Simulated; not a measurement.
# BeMg3, a composed functional: a self-consistent calculation at fixed positions

Program: an electronic-structure code (development build), plane waves with its own PAW datasets. The cell is a known structure type with other elements put in, at an estimated volume. It was generated, and needn't be a real material.

## Input

Lengths are in Å, energies in eV and positions fractional. Keys for the starting density, mixing and convergence are left out.

```yaml
crystal:
  lattice:
    - [0.0, 4.259203, 0.0]
    - [4.259203, 0.0, 0.0]
    - [2.129602, 2.129602, -4.126556]
  atoms:
    - { symbol: Be, position: [0.0, 0.0, 0.0] }
    - { symbol: Mg, position: [0.5, 0.5, 0.0] }
    - { symbol: Mg, position: [0.25, 0.75, 0.5] }
    - { symbol: Mg, position: [0.75, 0.25, 0.5] }
kpoints:
  mp_grid: { grid: [5, 5, 4], shift: [0.0, 0.0, 0.0] }
magnetization:
  spin_polarized: false
scf:
  occupations: { method: methfessel_paxton, width: 0.0983 }
  lower_state_search: "off"
hamiltonian:
  pseudopotentials: { kind: paw }
  xc:
    exchange: { pbe: { weight: 1.0, kappa: 0.47, mu: 0.2083 } }
    correlation: pbe
basis:
  ecutwfc: 420
```

## Result

- Free energy: -5848.0394 eV per cell, -1462.0099 eV per atom (its zero depends on the PAW datasets)
- Energy extrapolated to zero smearing: -5848.0391 eV per cell
- Valence electrons: 32
- k-points at the start of the run: 33
- Spin: not polarised

Electrons near each atom are the smooth valence density's integral over a sphere (radii in Å: Be 1.31, Mg 1.40). The spheres may overlap, only waves up to 11 Å⁻¹ are summed, and the values aren't ionic charges.

| Atom | Electrons |
|---|---|
| Be 1 | 1.44 |
| Mg 2 | 8.97 |
| Mg 3 | 8.97 |
| Mg 4 | 8.97 |

Long-wave Fourier components of the smooth valence density, as its integral over the cell times exp(-iG·r), in electrons:

| h k l | d, Å | Re | Im |
|---|---|---|---|
| 0 0 1 | 4.127 | -6.99 | 0.00 |
| 0 1 0 | 3.785 | -6.89 | 0.00 |
| 0 1 1 | 3.785 | -6.88 | 0.00 |
| 1 0 0 | 3.785 | -6.89 | 0.00 |
| 1 0 1 | 3.785 | -6.88 | 0.00 |
| 1 1 1 | 3.012 | -6.59 | 0.00 |
| 1 -1 0 | 3.012 | -6.57 | 0.00 |
| 1 1 0 | 2.433 | 19.3 | 0.00 |
| 1 1 2 | 2.433 | 19.3 | 0.00 |
| 1 -1 1 | 2.433 | 19.3 | 0.00 |
| 1 -1 -1 | 2.433 | 19.3 | 0.00 |
| 0 1 2 | 2.311 | -6.15 | 0.00 |
| 1 0 2 | 2.311 | -6.15 | 0.00 |
| 0 1 -1 | 2.311 | -6.14 | 0.00 |

This state isn't known to be the ground state.
